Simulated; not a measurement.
# Pd3Bi3Y3, a composed functional: a self-consistent calculation at fixed positions

Program: an electronic-structure code (development build), plane waves with its own PAW datasets. The cell is a known structure type with other elements put in, at an estimated volume. It was generated, and needn't be a real material.

## Input

Lengths are in Å, energies in eV and positions fractional. Keys for the starting density, mixing and convergence are left out.

```yaml
crystal:
  lattice:
    - [3.88202155, 6.72385317, 0.0]
    - [-3.88202155, 6.72385317, 0.0]
    - [0.0, 0.0, 3.75876667]
  atoms:
    - { symbol: Pd, position: [0.0, 0.0, 0.5] }
    - { symbol: Bi, position: [0.245, 0.755, 0.0] }
    - { symbol: Bi, position: [0.755, 0.0, 0.0] }
    - { symbol: Bi, position: [0.0, 0.245, 0.0] }
    - { symbol: Pd, position: [0.3333, 0.3334, 0.0] }
    - { symbol: Pd, position: [0.6667, 0.6666, 0.0] }
    - { symbol: "Y", position: [0.585, 0.415, 0.5] }
    - { symbol: "Y", position: [0.415, 0.0, 0.5] }
    - { symbol: "Y", position: [0.0, 0.585, 0.5] }
kpoints:
  mp_grid: { grid: [3, 3, 5], shift: [0.0, 0.0, 0.5] }
magnetization:
  spin_polarized: false
scf:
  occupations: { method: fermi_dirac }
  lower_state_search: "off"
hamiltonian:
  pseudopotentials: { kind: paw }
  xc:
    exchange: { pbe: { weight: 1.0, kappa: 0.902, mu: 0.1435 } }
    correlation: pbesol
basis:
  ecutwfc: 420
```

## Result

- Free energy: -69043.5924 eV per cell, -7671.5103 eV per atom (its zero depends on the PAW datasets)
- Energy extrapolated to zero smearing: -69043.4948 eV per cell
- Valence electrons: 132
- k-points at the start of the run: 12
- Spin: not polarised

Electrons near each atom are the smooth valence density's integral over a sphere (radii in Å: Pd 1.40, Bi 1.40, Y 1.40). The spheres may overlap, only waves up to 11 Å⁻¹ are summed, and the values aren't ionic charges.

| Atom | Electrons |
|---|---|
| Pd 1 | 17.70 |
| Bi 2 | 13.07 |
| Bi 3 | 13.07 |
| Bi 4 | 13.07 |
| Pd 5 | 17.35 |
| Pd 6 | 17.35 |
| Y 7 | 8.89 |
| Y 8 | 8.88 |
| Y 9 | 8.89 |

Long-wave Fourier components of the smooth valence density, as the integral over the cell of the density times exp(-iG·r), in electrons:

| h k l | d, Å | Re | Im |
|---|---|---|---|
| 0 1 0 | 6.724 | 7.07 | 0.00 |
| 1 1 0 | 6.724 | 7.09 | 0.00 |
| 1 0 0 | 6.724 | 7.09 | 0.00 |
| 1 2 0 | 3.882 | 23.7 | 6.55 |
| 1 -1 0 | 3.882 | 23.7 | 6.55 |
| 2 1 0 | 3.882 | 23.7 | -6.55 |
| 0 0 1 | 3.759 | 23.1 | 0.00 |
| 0 2 0 | 3.362 | 2.74 | 0.00 |
| 2 2 0 | 3.362 | 2.71 | 0.00 |
| 2 0 0 | 3.362 | 2.71 | 0.00 |
| 0 1 1 | 3.281 | -11.6 | 0.00 |
| 0 1 -1 | 3.281 | -11.6 | 0.00 |
| 1 1 1 | 3.281 | -11.6 | 0.00 |
| 1 1 -1 | 3.281 | -11.6 | 0.00 |

This state isn't known to be the ground state.
